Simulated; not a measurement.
# Li2S2Rb2, HSE06: a self-consistent calculation at fixed positions

Program: an electronic-structure code (development build), plane waves with its own PAW datasets. The cell is strained, with displaced atoms. It was generated, and needn't be a real material.

## Input

Lengths are in Å, energies in eV and positions fractional. Keys for the starting density, mixing and convergence are left out.

```yaml
crystal:
  lattice:
    - [4.352654, 0.016828, 0.006313]
    - [0.016828, 4.329715, 0.060685]
    - [0.010353, 0.099518, 7.300221]
  atoms:
    - { symbol: Li, position: [0.022795, 0.012426, 0.002734] }
    - { symbol: Li, position: [0.465641, 0.510686, 0.989421] }
    - { symbol: S, position: [0.943954, 0.52073, 0.160099] }
    - { symbol: S, position: [0.466758, 0.020296, 0.787541] }
    - { symbol: Rb, position: [0.936585, 0.514725, 0.671994] }
    - { symbol: Rb, position: [0.536743, 0.991219, 0.26532] }
kpoints:
  mp_grid: { grid: [3, 3, 2], shift: [0, 0, 0] }
magnetization:
  spin_polarized: false
scf:
  occupations: { method: methfessel_paxton, width: 0.0841 }
hamiltonian:
  pseudopotentials: { kind: paw }
  xc: hse06
basis:
  ecutwfc: 420
```

## Result

The hybrid ran on the mesh above. Its free energy and density were then corrected to a 4×4×3 mesh, by adding the change that a PBE run showed between the two meshes.

- Free energy: -8761.0756 eV per cell, -1460.1793 eV per atom (its zero depends on the PAW datasets)
- Valence electrons: 36
- k-points at the start of the run: 10
- Spin: not polarised

Electrons near each atom are the smooth valence density's integral over a sphere (radii in Å: Li 1.40, S 1.32, Rb 1.40). The spheres may overlap, only waves up to 11 Å⁻¹ are summed, and the values aren't ionic charges.

| Atom | Electrons |
|---|---|
| Li 1 | 2.85 |
| Li 2 | 2.81 |
| S 3 | 5.42 |
| S 4 | 5.34 |
| Rb 5 | 7.51 |
| Rb 6 | 7.55 |

Long-wave Fourier components of the smooth valence density, as the integral over the cell of the density times exp(-iG·r), in electrons:

| h k l | d, Å | Re | Im |
|---|---|---|---|
| 0 0 1 | 7.298 | 5.18 | 0.04 |
| 1 0 0 | 4.353 | -0.44 | 3.46 |
| 0 1 0 | 4.328 | 0.00 | 0.86 |
| 0 1 1 | 3.769 | 1.59 | -3.44 |
| 1 0 1 | 3.743 | 0.52 | 1.42 |
| 1 0 -1 | 3.734 | -2.02 | -4.02 |
| 0 1 -1 | 3.679 | 0.16 | 3.17 |
| 0 0 2 | 3.649 | -8.75 | -4.77 |
| 1 1 0 | 3.081 | -10.3 | -1.56 |
| 1 -1 0 | 3.057 | -9.38 | -2.70 |
| 1 1 1 | 2.861 | 5.28 | 0.33 |
| 1 -1 -1 | 2.838 | 1.41 | -0.04 |
| 0 1 2 | 2.829 | -2.06 | 6.61 |
| 1 1 -1 | 2.817 | 2.48 | -0.29 |

This state isn't known to be the ground state.
